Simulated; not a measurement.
# Mo2P2, PBE: a self-consistent calculation at fixed positions

Program: an electronic-structure code (development build), plane waves with its own PAW datasets. The cell is a known structure type with other elements put in, at an estimated volume. It was generated, and needn't be a real material.

## Input

Lengths are in Å, energies in eV and positions fractional. Keys for the starting density, mixing and convergence are left out.

```yaml
crystal:
  lattice:
    - [1.621016, 2.807681, 0.0]
    - [-1.621016, 2.807681, 0.0]
    - [0.0, 0.0, 6.341333]
  atoms:
    - { symbol: Mo, position: [0.0, 0.0, 0.0] }
    - { symbol: Mo, position: [0.0, 0.0, 0.5] }
    - { symbol: P, position: [0.33333, 0.33334, 0.25] }
    - { symbol: P, position: [0.66666, 0.66667, 0.75] }
kpoints:
  mp_grid: { grid: [6, 6, 3], shift: [0.0, 0.0, 0.5] }
magnetization:
  spin_polarized: false
scf:
  occupations: { method: fermi_dirac }
  lower_state_search: "off"
hamiltonian:
  pseudopotentials: { kind: paw }
  xc: pbe
basis:
  ecutwfc: 420
```

## Result

- Free energy: -11425.9179 eV per cell, -2856.4795 eV per atom (its zero depends on the PAW datasets)
- Energy extrapolated to zero smearing: -11425.8872 eV per cell
- Valence electrons: 38
- k-points at the start of the run: 14
- Spin: not polarised

Electrons near each atom are the smooth valence density's integral over a sphere (radii in Å: Mo 1.40, P 1.39). The spheres may overlap, only waves up to 11 Å⁻¹ are summed, and the values aren't ionic charges.

| Atom | Electrons |
|---|---|
| Mo 1 | 12.97 |
| Mo 2 | 12.97 |
| P 3 | 5.18 |
| P 4 | 5.18 |

Long-wave Fourier components of the smooth valence density, as its integral over the cell times exp(-iG·r), in electrons:

| h k l | d, Å | Re | Im |
|---|---|---|---|
| 0 0 2 | 3.171 | 12.4 | 0.00 |
| 1 1 0 | 2.808 | 12.8 | 0.00 |
| 0 1 0 | 2.808 | 12.8 | 0.00 |
| 1 0 0 | 2.808 | 12.8 | 0.00 |
| 1 1 1 | 2.567 | 2.00 | 0.00 |
| 1 1 -1 | 2.567 | -2.00 | 0.00 |
| 0 1 1 | 2.567 | -2.00 | 0.00 |
| 0 1 -1 | 2.567 | 2.00 | 0.00 |
| 1 0 1 | 2.567 | -2.00 | 0.00 |
| 1 0 -1 | 2.567 | 2.00 | 0.00 |
| 1 1 2 | 2.102 | 9.93 | 0.00 |
| 1 1 -2 | 2.102 | 9.93 | 0.00 |
| 0 1 2 | 2.102 | 9.93 | 0.00 |
| 0 1 -2 | 2.102 | 9.93 | 0.00 |

This state isn't known to be the ground state.
